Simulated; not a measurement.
# KTbS2, r2SCAN with spin-orbit coupling: a self-consistent calculation at fixed positions

Program: an electronic-structure code (development build), plane waves with its own PAW datasets. The cell is strained, with displaced atoms. It was generated, and needn't be a real material.

## Input

Lengths are in Å, energies in eV and positions fractional. Keys for the starting density, mixing and convergence are left out.

```yaml
crystal:
  lattice:
    - [4.018835, -0.000551, 0.000515]
    - [-2.00865, 1.15908, 7.23378]
    - [2.009895, -3.48052, 0.000872]
  atoms:
    - { symbol: K, position: [0.898151, 0.98073, 0.063664] }
    - { symbol: Tb, position: [0.468055, 0.501904, 0.57023], spin: 6, spin_axis: [0.50008, -0.86598, 0.00022] }
    - { symbol: S, position: [0.27776, 0.728737, 0.247045] }
    - { symbol: S, position: [0.771022, 0.28251, 0.801246] }
kpoints:
  mp_grid: { grid: [5, 3, 5], shift: [0.0, 0.5, 0.0] }
magnetization:
  noncollinear: true
  spin_orbit: true
scf:
  occupations: { method: fermi_dirac }
hamiltonian:
  pseudopotentials: { kind: paw_fr }
  xc: r2scan
basis:
  ecutwfc: 500
```

## Result

- Free energy: -13298.4617 eV per cell, -3324.6154 eV per atom (its zero depends on the PAW datasets)
- Energy extrapolated to zero smearing: -13298.4598 eV per cell
- Valence electrons: 40
- k-points at the start of the run: 75
- Spin: spinor wavefunctions
- Total spin moment of the cell: about (3.0, -5.2, 0.0) μB

Electrons near each atom are the smooth valence density's integral over a sphere (radii in Å: K 1.40, Tb 1.40, S 1.32). The spheres may overlap, only waves up to 11 Å⁻¹ are summed, and the values aren't ionic charges. The spin moments are the program's own, under a smooth weight round each atom that overlaps its neighbours', so an atom can show some of a neighbour's spin and they needn't add up to the total.

| Atom | Electrons | Spin moment (x, y, z), μB |
|---|---|---|
| K 1 | 7.94 | 0.00, 0.00, 0.00 |
| Tb 2 | 16.62 | 2.87, -4.96, 0.00 |
| S 3 | 5.44 | 0.00, 0.00, 0.00 |
| S 4 | 5.39 | 0.00, 0.00, 0.00 |

Long-wave Fourier components of the smooth valence density, as its integral over the cell times exp(-iG·r), in electrons:

| h k l | d, Å | Re | Im |
|---|---|---|---|
| 0 1 0 | 7.234 | -10.9 | 1.21 |
| 0 2 0 | 3.617 | 12.0 | 1.56 |
| 1 -1 1 | 3.437 | -6.50 | 3.50 |
| 0 0 1 | 3.437 | -5.02 | 2.99 |
| 1 0 0 | 3.436 | -7.92 | 0.86 |
| 1 0 1 | 3.315 | 11.3 | 0.26 |
| 1 -1 0 | 3.314 | 10.7 | 6.09 |
| 0 1 -1 | 3.314 | 9.68 | 7.16 |
| 0 1 1 | 2.930 | 19.7 | -7.19 |
| 1 1 0 | 2.929 | 19.7 | 4.51 |
| 1 -2 1 | 2.929 | 20.9 | -3.62 |
| 1 1 1 | 2.716 | -4.63 | 3.77 |
| 1 -2 0 | 2.715 | -4.51 | -0.73 |
| 0 2 -1 | 2.715 | -5.23 | -1.53 |

This state isn't known to be the ground state. An open f shell has many self-consistent states, and a run often ends in a higher one.
